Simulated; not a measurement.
# S8Sn4Ba4, a composed functional: a self-consistent calculation at fixed positions

Program: an electronic-structure code (development build), plane waves with its own PAW datasets. The cell is a slab in vacuum. It was generated, and needn't be a real material.

## Input

Lengths are in Å, energies in eV and positions fractional. Keys for the starting density, mixing and convergence are left out.

```yaml
crystal:
  lattice:
    - [6.111661, 0.0, 0.0]
    - [0.339787, 13.295672, 0.0]
    - [0.0, 0.0, 16.868075]
  atoms:
    - { symbol: S, position: [0.170843, 0.128156, 0.099362] }
    - { symbol: S, position: [0.876996, 0.634204, 0.091074] }
    - { symbol: S, position: [0.846351, 0.881078, 0.270069] }
    - { symbol: S, position: [0.041846, 0.371106, 0.267116] }
    - { symbol: S, position: [0.529878, 0.324507, 0.147692] }
    - { symbol: S, position: [0.425547, 0.841288, 0.025525] }
    - { symbol: S, position: [0.400705, 0.66838, 0.216101] }
    - { symbol: S, position: [0.497943, 0.150478, 0.300761] }
    - { symbol: Sn, position: [0.532185, 0.117646, 0.090964] }
    - { symbol: Sn, position: [0.423606, 0.623277, 0.073558] }
    - { symbol: Sn, position: [0.403282, 0.861519, 0.241546] }
    - { symbol: Sn, position: [0.456584, 0.377887, 0.277486] }
    - { symbol: Ba, position: [0.06366, 0.356756, 0.086875] }
    - { symbol: Ba, position: [0.959791, 0.880158, 0.109173] }
    - { symbol: Ba, position: [0.911863, 0.602587, 0.244117] }
    - { symbol: Ba, position: [0.987908, 0.082875, 0.265715] }
kpoints:
  mp_grid: { grid: [3, 2, 1], shift: [0.0, 0.0, 0.0] }
magnetization:
  spin_polarized: false
scf:
  occupations: { method: gaussian, width: 0.0803 }
  lower_state_search: "off"
hamiltonian:
  pseudopotentials: { kind: paw }
  xc: { exchange: r2scan, correlation: pbesol }
basis:
  ecutwfc: 500
```

## Result

- Free energy: -55373.7999 eV per cell, -3460.8625 eV per atom (its zero depends on the PAW datasets)
- Energy extrapolated to zero smearing: -55373.7999 eV per cell
- Valence electrons: 144
- k-points at the start of the run: 4
- Spin: not polarised

Electrons near each atom are the smooth valence density's integral over a sphere (radii in Å: S 1.32, Sn 1.40, Ba 1.40). The spheres may overlap, only waves up to 11 Å⁻¹ are summed, and the values aren't ionic charges.

| Atom | Electrons |
|---|---|
| S 1 | 5.52 |
| S 2 | 5.37 |
| S 3 | 5.36 |
| S 4 | 5.32 |
| S 5 | 5.42 |
| S 6 | 5.10 |
| S 7 | 5.40 |
| S 8 | 5.15 |
| Sn 9 | 12.18 |
| Sn 10 | 11.99 |
| Sn 11 | 11.96 |
| Sn 12 | 12.14 |
| Ba 13 | 7.33 |
| Ba 14 | 7.36 |
| Ba 15 | 7.42 |
| Ba 16 | 7.36 |

Long-wave Fourier components of the smooth valence density, as its integral over the cell times exp(-iG·r), in electrons:

| h k l | d, Å | Re | Im |
|---|---|---|---|
| 0 0 1 | 16.868 | 54.1 | -106 |
| 0 1 0 | 13.296 | 2.51 | 1.29 |
| 0 1 1 | 10.442 | -1.03 | 5.79 |
| 0 1 -1 | 10.442 | 2.93 | 8.35 |
| 0 0 2 | 8.434 | -35.4 | -47.3 |
| 0 1 2 | 7.122 | 5.73 | 3.45 |
| 0 1 -2 | 7.122 | -5.18 | 3.89 |
| 0 2 0 | 6.648 | -5.72 | 0.56 |
| 0 2 1 | 6.185 | 1.39 | -9.23 |
| 0 2 -1 | 6.185 | -11.4 | -14.9 |
| 1 0 0 | 6.110 | -21.1 | -11.9 |
| 1 0 1 | 5.745 | -16.7 | 6.25 |
| 1 0 -1 | 5.745 | -2.37 | -19.9 |
| 0 0 3 | 5.623 | 3.96 | 1.60 |

This state isn't known to be the ground state.
